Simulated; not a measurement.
# NiSr2, r2SCAN: a self-consistent calculation at fixed positions

Program: an electronic-structure code (development build), plane waves with its own PAW datasets. The cell is a known structure type with other elements put in, then strained and with its atoms displaced. It was generated, and needn't be a real material.

## Input

Lengths are in Å, energies in eV and positions fractional. Keys for the starting density, mixing and convergence are left out.

```yaml
crystal:
  lattice:
    - [1.790003, 3.189026, -0.017116]
    - [-1.774929, 3.180323, 0.078904]
    - [-1.941419, 1.117191, 6.256389]
  atoms:
    - { symbol: Ni, position: [0.988869, 0.991982, 0.996552] }
    - { symbol: Sr, position: [0.160547, 0.569291, 0.714873] }
    - { symbol: Sr, position: [0.777289, 0.438916, 0.236136] }
kpoints:
  mp_grid: { grid: [6, 6, 3], shift: [0.5, 0.0, 0.5] }
magnetization:
  spin_polarized: false
scf:
  occupations: { method: methfessel_paxton, width: 0.0976 }
  lower_state_search: "off"
hamiltonian:
  pseudopotentials: { kind: paw }
  xc: r2scan
basis:
  ecutwfc: 500
```

## Result

- Free energy: -12953.2834 eV per cell, -4317.7611 eV per atom (its zero depends on the PAW datasets)
- Energy extrapolated to zero smearing: -12953.2835 eV per cell
- Valence electrons: 38
- k-points at the start of the run: 54
- Spin: not polarised

Electrons near each atom are the smooth valence density's integral over a sphere (radii in Å: Ni 1.38, Sr 1.40). The spheres may overlap, only waves up to 11 Å⁻¹ are summed, and the values aren't ionic charges.

| Atom | Electrons |
|---|---|
| Ni 1 | 17.86 |
| Sr 2 | 8.27 |
| Sr 3 | 8.39 |

Long-wave Fourier components of the smooth valence density, as its integral over the cell times exp(-iG·r), in electrons:

| h k l | d, Å | Re | Im |
|---|---|---|---|
| 0 0 1 | 6.191 | 15.8 | 0.19 |
| 1 1 0 | 3.128 | 14.3 | 1.74 |
| 0 0 2 | 3.095 | 4.89 | -2.24 |
| 0 1 1 | 3.087 | 10.7 | 0.59 |
| 1 0 0 | 3.054 | 17.1 | 1.61 |
| 1 1 1 | 3.030 | 4.79 | -1.00 |
| 1 0 -1 | 2.987 | 4.92 | 0.30 |
| 0 1 0 | 2.893 | 5.32 | 0.88 |
| 0 1 2 | 2.648 | 20.0 | 3.31 |
| 1 1 -1 | 2.602 | 20.3 | 1.37 |
| 1 0 1 | 2.544 | 18.8 | 3.46 |
| 1 1 2 | 2.441 | 12.6 | 2.27 |
| 1 0 -2 | 2.432 | 10.5 | 0.51 |
| 0 1 -1 | 2.318 | 14.7 | -0.19 |

This state isn't known to be the ground state.
